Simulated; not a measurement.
# Si4Au2Cl2, a composed functional: a self-consistent calculation at fixed positions

Program: an electronic-structure code (development build), plane waves with its own PAW datasets. The cell is a known structure type with other elements put in, then strained and with its atoms displaced. It was generated, and needn't be a real material.

## Input

Lengths are in Å, energies in eV and positions fractional. Keys for the starting density, mixing and convergence are left out.

```yaml
crystal:
  lattice:
    - [3.392052, 0.012382, -0.005021]
    - [1.677749, -5.109438, -0.026507]
    - [0.010958, -0.035481, -7.668109]
  atoms:
    - { symbol: Si, position: [0.670086, 0.768692, 0.961832] }
    - { symbol: Si, position: [0.33318, 0.21932, 0.453942] }
    - { symbol: Si, position: [0.427304, 0.201559, 0.030207] }
    - { symbol: Si, position: [0.652928, 0.783702, 0.539802] }
    - { symbol: Au, position: [0.146574, 0.83519, 0.763311] }
    - { symbol: Au, position: [0.923054, 0.163919, 0.25059] }
    - { symbol: Cl, position: [0.838098, 0.331152, 0.757121] }
    - { symbol: Cl, position: [0.134578, 0.690004, 0.251172] }
kpoints:
  mp_grid: { grid: [6, 4, 3], shift: [0.0, 0.0, 0.0] }
magnetization:
  spin_polarized: false
scf:
  occupations: { method: tetrahedron }
  lower_state_search: "off"
hamiltonian:
  pseudopotentials: { kind: paw }
  xc: { exchange: { rpbe: 0.22, rpw86: 0.78 }, correlation: lyp }
basis:
  ecutwfc: 420
```

## Result

- Free energy: -31166.2236 eV per cell, -3895.7780 eV per atom (its zero depends on the PAW datasets)
- Valence electrons: 68
- k-points at the start of the run: 38
- Spin: not polarised

Electrons near each atom are the smooth valence density's integral over a sphere (radii in Å: Si 1.40, Au 1.40, Cl 1.28). The spheres may overlap, only waves up to 11 Å⁻¹ are summed, and the values aren't ionic charges.

| Atom | Electrons |
|---|---|
| Si 1 | 3.71 |
| Si 2 | 3.68 |
| Si 3 | 3.51 |
| Si 4 | 3.42 |
| Au 5 | 18.34 |
| Au 6 | 18.39 |
| Cl 7 | 6.31 |
| Cl 8 | 6.34 |

Long-wave Fourier components of the smooth valence density, as its integral over the cell times exp(-iG·r), in electrons:

| h k l | d, Å | Re | Im |
|---|---|---|---|
| 0 0 1 | 7.668 | 1.72 | -0.03 |
| 0 1 0 | 5.115 | 13.6 | 0.46 |
| 0 1 1 | 4.274 | -17.8 | 0.22 |
| 0 1 -1 | 4.237 | 18.8 | 1.69 |
| 0 0 2 | 3.834 | -30.5 | 3.20 |
| 1 0 0 | 3.227 | 19.9 | -3.22 |
| 1 1 0 | 3.213 | 21.9 | -4.60 |
| 0 1 2 | 3.082 | -9.19 | 0.79 |
| 0 1 -2 | 3.054 | -6.73 | -0.91 |
| 1 0 -1 | 2.974 | -8.05 | 3.57 |
| 1 0 1 | 2.974 | 8.61 | -3.86 |
| 1 1 1 | 2.969 | 0.33 | 2.07 |
| 1 1 -1 | 2.957 | 2.12 | -1.25 |
| 0 2 0 | 2.558 | -15.0 | 0.23 |

This state isn't known to be the ground state.
